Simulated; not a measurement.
# Pb16Pt16, r2SCAN: a self-consistent calculation at fixed positions

Program: an electronic-structure code (development build), plane waves with its own PAW datasets. The cell is disordered. It was generated, and needn't be a real material.

## Input

Lengths are in Å, energies in eV and positions fractional. Keys for the starting density, mixing and convergence are left out.

```yaml
crystal:
  lattice:
    - [8.645594, 0.548123, 1.207411]
    - [1.272474, 9.665444, -1.897396]
    - [-0.366525, 0.055915, 8.631639]
  atoms:
    - { symbol: Pb, position: [0.432805, 0.187028, 0.760317] }
    - { symbol: Pb, position: [0.492242, 0.061997, 0.40786] }
    - { symbol: Pb, position: [0.351676, 0.774212, 0.689281] }
    - { symbol: Pb, position: [0.285683, 0.762323, 0.0488] }
    - { symbol: Pb, position: [0.192999, 0.237922, 0.558844] }
    - { symbol: Pb, position: [0.70546, 0.220695, 0.561941] }
    - { symbol: Pb, position: [0.565209, 0.852369, 0.939617] }
    - { symbol: Pb, position: [0.796387, 0.818784, 0.160775] }
    - { symbol: Pb, position: [0.42603, 0.186102, 0.136567] }
    - { symbol: Pb, position: [0.546969, 0.432632, 0.247541] }
    - { symbol: Pb, position: [0.915228, 0.598958, 0.316662] }
    - { symbol: Pb, position: [0.259285, 0.024457, 0.93159] }
    - { symbol: Pb, position: [0.240656, 0.515767, 0.70387] }
    - { symbol: Pb, position: [0.832862, 0.639142, 0.796575] }
    - { symbol: Pb, position: [0.257388, 0.888262, 0.417365] }
    - { symbol: Pb, position: [0.719962, 0.98014, 0.710496] }
    - { symbol: Pt, position: [0.539989, 0.54768, 0.798674] }
    - { symbol: Pt, position: [0.347047, 0.435939, 0.997302] }
    - { symbol: Pt, position: [0.688778, 0.278772, 0.903039] }
    - { symbol: Pt, position: [0.036852, 0.014488, 0.685525] }
    - { symbol: Pt, position: [0.14259, 0.353995, 0.286672] }
    - { symbol: Pt, position: [0.528691, 0.71512, 0.237337] }
    - { symbol: Pt, position: [0.060313, 0.094708, 0.301962] }
    - { symbol: Pt, position: [0.872869, 0.336042, 0.145506] }
    - { symbol: Pt, position: [0.904668, 0.411979, 0.535511] }
    - { symbol: Pt, position: [0.049227, 0.723782, 0.582125] }
    - { symbol: Pt, position: [0.241579, 0.607057, 0.293781] }
    - { symbol: Pt, position: [0.73882, 0.109776, 0.184983] }
    - { symbol: Pt, position: [0.053405, 0.599574, 0.007981] }
    - { symbol: Pt, position: [0.97648, 0.358145, 0.837824] }
    - { symbol: Pt, position: [0.008651, 0.882882, 0.938824] }
    - { symbol: Pt, position: [0.629381, 0.619769, 0.505326] }
kpoints:
  mp_grid: { grid: [2, 2, 2], shift: [0.0, 0.0, 0.0] }
magnetization:
  spin_polarized: false
scf:
  occupations: { method: fermi_dirac }
  lower_state_search: "off"
hamiltonian:
  pseudopotentials: { kind: paw }
  xc: r2scan
basis:
  ecutwfc: 500
```

## Result

- Free energy: -391312.4439 eV per cell, -12228.5139 eV per atom (its zero depends on the PAW datasets)
- Energy extrapolated to zero smearing: -391312.1713 eV per cell
- Valence electrons: 512
- k-points at the start of the run: 8
- Spin: not polarised

Electrons near each atom are the smooth valence density's integral over a sphere (radii in Å: Pb 1.40, Pt 1.40). The spheres may overlap, only waves up to 11 Å⁻¹ are summed, and the values aren't ionic charges.

| Atom | Electrons |
|---|---|
| Pb 1 | 12.27 |
| Pb 2 | 12.19 |
| Pb 3 | 12.19 |
| Pb 4 | 12.18 |
| Pb 5 | 12.19 |
| Pb 6 | 12.08 |
| Pb 7 | 12.23 |
| Pb 8 | 12.16 |
| Pb 9 | 12.21 |
| Pb 10 | 12.08 |
| Pb 11 | 12.15 |
| Pb 12 | 12.22 |
| Pb 13 | 12.10 |
| Pb 14 | 12.12 |
| Pb 15 | 12.17 |
| Pb 16 | 12.09 |
| Pt 17 | 16.89 |
| Pt 18 | 16.94 |
| Pt 19 | 16.85 |
| Pt 20 | 16.87 |
| Pt 21 | 16.96 |
| Pt 22 | 16.98 |
| Pt 23 | 16.77 |
| Pt 24 | 16.86 |
| Pt 25 | 16.92 |
| Pt 26 | 16.92 |
| Pt 27 | 17.00 |
| Pt 28 | 16.86 |
| Pt 29 | 17.02 |
| Pt 30 | 16.84 |
| Pt 31 | 16.90 |
| Pt 32 | 16.90 |

Long-wave Fourier components of the smooth valence density, as its integral over the cell times exp(-iG·r), in electrons:

| h k l | d, Å | Re | Im |
|---|---|---|---|
| 0 1 0 | 9.585 | -35.1 | 1.23 |
| 1 0 0 | 8.558 | 22.0 | -10.5 |
| 0 0 1 | 8.409 | 20.2 | -1.49 |
| 0 1 -1 | 7.101 | 6.05 | -5.51 |
| 1 1 0 | 7.061 | 16.4 | -6.28 |
| 1 0 1 | 6.434 | -18.7 | 8.90 |
| 1 -1 0 | 5.870 | -26.6 | 5.64 |
| 0 1 1 | 5.753 | -8.50 | 6.81 |
| 1 0 -1 | 5.640 | -7.20 | -1.96 |
| 1 1 -1 | 5.534 | 14.8 | 22.6 |
| 1 -1 1 | 5.397 | 25.9 | 11.4 |
| 1 1 1 | 5.289 | 7.37 | 45.7 |
| 0 2 0 | 4.792 | -9.79 | -17.7 |
| 0 2 -1 | 4.598 | 13.2 | 24.4 |

This state isn't known to be the ground state.
